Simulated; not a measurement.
# S2WK, r2SCAN with spin-orbit coupling: a self-consistent calculation at fixed positions

Program: an electronic-structure code (development build), plane waves with its own PAW datasets. The cell is a known structure type with other elements put in, at an estimated volume. It was generated, and needn't be a real material.

## Input

Lengths are in Å, energies in eV and positions fractional. Keys for the starting density, mixing and convergence are left out.

```yaml
crystal:
  lattice:
    - [0.0, 3.7194, 0.0]
    - [3.221402, -1.8597, 0.0]
    - [-1.072258, 1.8597, -7.233123]
  atoms:
    - { symbol: S, position: [0.77273, 0.72715, 0.18169] }
    - { symbol: S, position: [0.22727, 0.27285, 0.81831] }
    - { symbol: W, position: [0.5, 0.0, 0.0], spin: 1, spin_axis: [-0.14212, 0.24648, -0.95867] }
    - { symbol: K, position: [0.0, 0.5, 0.5] }
kpoints:
  mp_grid: { grid: [6, 6, 3], shift: [0.5, 0.5, 0.0] }
magnetization:
  noncollinear: true
  spin_orbit: true
scf:
  occupations: { method: fermi_dirac }
hamiltonian:
  pseudopotentials: { kind: paw_fr }
  xc: r2scan
basis:
  ecutwfc: 500
```

## Result

- Free energy: -13728.8375 eV per cell, -3432.2094 eV per atom (its zero depends on the PAW datasets)
- Energy extrapolated to zero smearing: -13728.8213 eV per cell
- Valence electrons: 35
- k-points at the start of the run: 54
- Spin: spinor wavefunctions
- Total spin moment of the cell: about (-0.4, 0.7, -2.7) μB

Electrons near each atom are the smooth valence density's integral over a sphere (radii in Å: S 1.32, W 1.40, K 1.40). The spheres may overlap, only waves up to 11 Å⁻¹ are summed, and the values aren't ionic charges. The spin moments are the program's own, under a smooth weight round each atom that overlaps its neighbours', so an atom can show some of a neighbour's spin and they needn't add up to the total.

| Atom | Electrons | Spin moment (x, y, z), μB |
|---|---|---|
| S 1 | 5.52 | -0.02, 0.03, -0.13 |
| S 2 | 5.52 | -0.02, 0.03, -0.13 |
| W 3 | 12.33 | -0.24, 0.41, -1.61 |
| K 4 | 7.87 | 0.00, 0.00, -0.01 |

Long-wave Fourier components of the smooth valence density, as its integral over the cell times exp(-iG·r), in electrons:

| h k l | d, Å | Re | Im |
|---|---|---|---|
| 0 0 1 | 7.233 | 8.87 | 0.00 |
| 0 0 2 | 3.617 | 9.94 | 0.00 |
| 0 1 0 | 3.187 | 1.67 | 0.00 |
| 1 0 0 | 3.186 | -1.67 | 0.00 |
| 1 -1 1 | 3.186 | -1.67 | 0.00 |
| 1 0 1 | 3.088 | -7.36 | 0.00 |
| 1 -1 0 | 3.088 | -7.36 | 0.00 |
| 0 1 -1 | 3.088 | 7.36 | 0.00 |
| 0 1 1 | 2.770 | 15.2 | 0.00 |
| 1 0 -1 | 2.770 | -15.2 | 0.00 |
| 1 -1 2 | 2.770 | -15.2 | 0.00 |
| 1 0 2 | 2.587 | 0.76 | 0.00 |
| 1 -1 -1 | 2.587 | 0.76 | 0.00 |
| 0 1 -2 | 2.586 | -0.76 | 0.00 |

This state isn't known to be the ground state.
